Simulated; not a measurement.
# Li8Zn4Si4, LDA: a self-consistent calculation at fixed positions

Program: an electronic-structure code (development build), plane waves with its own PAW datasets. The cell is a slab in vacuum. It was generated, and needn't be a real material.

## Input

Lengths are in Å, energies in eV and positions fractional. Keys for the starting density, mixing and convergence are left out.

```yaml
crystal:
  lattice:
    - [4.1663, 0.0, 0.0]
    - [0.206915, 16.342839, 0.0]
    - [0.0, 0.0, 12.852687]
  atoms:
    - { symbol: Li, position: [0.25521, 0.042051, 0.239872] }
    - { symbol: Li, position: [0.242739, 0.957139, 0.047215] }
    - { symbol: Zn, position: [0.753859, 0.386611, 0.141778] }
    - { symbol: Zn, position: [0.749755, 0.611029, 0.144817] }
    - { symbol: Li, position: [0.248663, 0.542061, 0.239277] }
    - { symbol: Li, position: [0.264941, 0.45591, 0.049022] }
    - { symbol: Zn, position: [0.741533, 0.136245, 0.142054] }
    - { symbol: Zn, position: [0.744572, 0.863324, 0.143537] }
    - { symbol: Si, position: [0.236565, 0.876743, 0.236237] }
    - { symbol: Si, position: [0.250311, 0.125742, 0.048181] }
    - { symbol: Li, position: [0.247293, 0.709535, 0.241809] }
    - { symbol: Li, position: [0.250534, 0.290263, 0.045283] }
    - { symbol: Li, position: [0.254372, 0.208147, 0.243231] }
    - { symbol: Li, position: [0.252511, 0.790895, 0.051007] }
    - { symbol: Si, position: [0.241157, 0.376033, 0.243791] }
    - { symbol: Si, position: [0.245399, 0.624799, 0.048229] }
kpoints:
  mp_grid: { grid: [4, 2, 1], shift: [0.5, 0.5, 0.0] }
magnetization:
  spin_polarized: false
scf:
  occupations: { method: fermi_dirac }
  lower_state_search: "off"
hamiltonian:
  pseudopotentials: { kind: paw }
  xc: lda
basis:
  ecutwfc: 420
```

## Result

- Free energy: -17026.7113 eV per cell, -1064.1695 eV per atom (its zero depends on the PAW datasets)
- Energy extrapolated to zero smearing: -17026.5990 eV per cell
- Valence electrons: 88
- k-points at the start of the run: 4
- Spin: not polarised

Electrons near each atom are the smooth valence density's integral over a sphere (radii in Å: Li 1.40, Zn 1.40, Si 1.40). The spheres may overlap, only waves up to 11 Å⁻¹ are summed, and the values aren't ionic charges.

| Atom | Electrons |
|---|---|
| Li 1 | 2.51 |
| Li 2 | 2.51 |
| Zn 3 | 11.26 |
| Zn 4 | 11.28 |
| Li 5 | 2.61 |
| Li 6 | 2.60 |
| Zn 7 | 11.29 |
| Zn 8 | 11.30 |
| Si 9 | 3.14 |
| Si 10 | 3.12 |
| Li 11 | 2.49 |
| Li 12 | 2.49 |
| Li 13 | 2.56 |
| Li 14 | 2.62 |
| Si 15 | 3.05 |
| Si 16 | 3.08 |

Long-wave Fourier components of the smooth valence density, as the integral over the cell of the density times exp(-iG·r), in electrons:

| h k l | d, Å | Re | Im |
|---|---|---|---|
| 0 1 0 | 16.343 | -2.51 | -0.16 |
| 0 0 1 | 12.853 | 48.6 | -61.5 |
| 0 1 1 | 10.103 | -1.28 | 1.80 |
| 0 1 -1 | 10.103 | -1.49 | -2.10 |
| 0 2 0 | 8.171 | 0.35 | 0.10 |
| 0 2 1 | 6.896 | 1.46 | -1.80 |
| 0 2 -1 | 6.896 | -1.08 | -1.10 |
| 0 0 2 | 6.426 | -12.8 | -54.7 |
| 0 1 2 | 5.981 | 0.77 | 1.58 |
| 0 1 -2 | 5.981 | 0.46 | -2.53 |
| 0 3 0 | 5.448 | -6.97 | 0.18 |
| 0 2 2 | 5.051 | -0.39 | -1.49 |
| 0 2 -2 | 5.051 | -0.08 | -0.63 |
| 0 3 1 | 5.016 | -4.10 | 5.37 |

This state isn't known to be the ground state.
